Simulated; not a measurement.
# F6Cs2MnK, r2SCAN +U: a self-consistent calculation at fixed positions

Program: an electronic-structure code (development build), plane waves with its own PAW datasets. The cell is strained, with displaced atoms. It was generated, and needn't be a real material.

## Input

Lengths are in Å, energies in eV and positions fractional. Keys for the starting density, mixing and convergence are left out.

```yaml
crystal:
  lattice:
    - [0.170131, 6.167089, 0.028881]
    - [6.13138, 0.170131, -0.062383]
    - [3.196484, 3.14744, -4.44284]
  atoms:
    - { symbol: F, position: [0.20372, 0.226813, 0.563391] }
    - { symbol: F, position: [0.802892, 0.785508, 0.420094] }
    - { symbol: F, position: [0.257037, 0.242146, 0.940869] }
    - { symbol: F, position: [0.218877, 0.794799, 0.998677] }
    - { symbol: F, position: [0.851762, 0.804083, 0.950147] }
    - { symbol: F, position: [0.75597, 0.133622, 0.023957] }
    - { symbol: Cs, position: [0.228366, 0.717521, 0.558886] }
    - { symbol: Cs, position: [0.733484, 0.266757, 0.501734] }
    - { symbol: Mn, position: [0.975066, 0.956781, 0.046983] }
    - { symbol: K, position: [0.529348, 0.491731, 0.979829] }
kpoints:
  mp_grid: { grid: [4, 4, 4], shift: [0.0, 0.0, 0.5] }
magnetization:
  spin_polarized: true
scf:
  occupations: { method: cold, width: 0.0113 }
hamiltonian:
  pseudopotentials: { kind: paw }
  xc: r2scan
  hubbard:
    projectors: all-electron-ortho-atomic
    sites: [{ species: Mn, l: d, u: 7.15, j: 0.48 }]
basis:
  ecutwfc: 500
```

## Result

- Free energy: -21684.5101 eV per cell, -2168.4510 eV per atom (its zero depends on the PAW datasets)
- Energy extrapolated to zero smearing: -21684.5101 eV per cell
- Valence electrons: 84
- k-points at the start of the run: 32
- Spin: collinear
- Total spin moment of the cell: about 4.0 μB

Electrons near each atom are the smooth valence density's integral over a sphere (radii in Å: F 0.96, Cs 1.40, Mn 1.40, K 1.40). The spheres may overlap, only waves up to 11 Å⁻¹ are summed, and the values aren't ionic charges. The spin moments are the program's own, from other spheres that don't overlap.

| Atom | Electrons | Spin moment, μB |
|---|---|---|
| F 1 | 6.74 | 0.01 |
| F 2 | 6.91 | 0.06 |
| F 3 | 6.76 | 0.03 |
| F 4 | 6.83 | 0.01 |
| F 5 | 6.87 | 0.06 |
| F 6 | 6.86 | 0.01 |
| Cs 7 | 6.73 | 0.00 |
| Cs 8 | 6.71 | 0.00 |
| Mn 9 | 17.12 | 3.02 |
| K 10 | 7.91 | 0.00 |

Eigenvalues of the Hubbard occupation matrices (spin up; spin down):

- Mn 9 3d: 0.31 0.99 0.99 0.99 0.99; 0.06 0.07 0.08 0.14 0.22

Long-wave Fourier components of the smooth valence density, as its integral over the cell times exp(-iG·r), in electrons:

| h k l | d, Å | Re | Im |
|---|---|---|---|
| 0 1 1 | 5.086 | 17.1 | 0.01 |
| 1 0 0 | 5.080 | 14.9 | 1.81 |
| 1 0 1 | 5.032 | 15.9 | -1.31 |
| 0 1 0 | 4.987 | 14.4 | 3.72 |
| 1 1 1 | 4.468 | 21.7 | 6.10 |
| 0 0 1 | 4.425 | 21.2 | 2.09 |
| 1 -1 0 | 4.227 | 23.0 | -4.30 |
| 1 1 2 | 3.156 | 12.7 | -2.99 |
| 1 1 0 | 3.132 | 12.0 | 13.1 |
| 1 -1 -1 | 3.090 | 11.7 | -3.16 |
| 2 0 1 | 3.080 | 13.4 | 1.50 |
| 0 2 1 | 3.062 | 15.8 | -0.18 |
| 1 -1 1 | 3.024 | 12.2 | -2.60 |
| 1 2 2 | 2.684 | 6.78 | 2.51 |

This state isn't known to be the ground state.
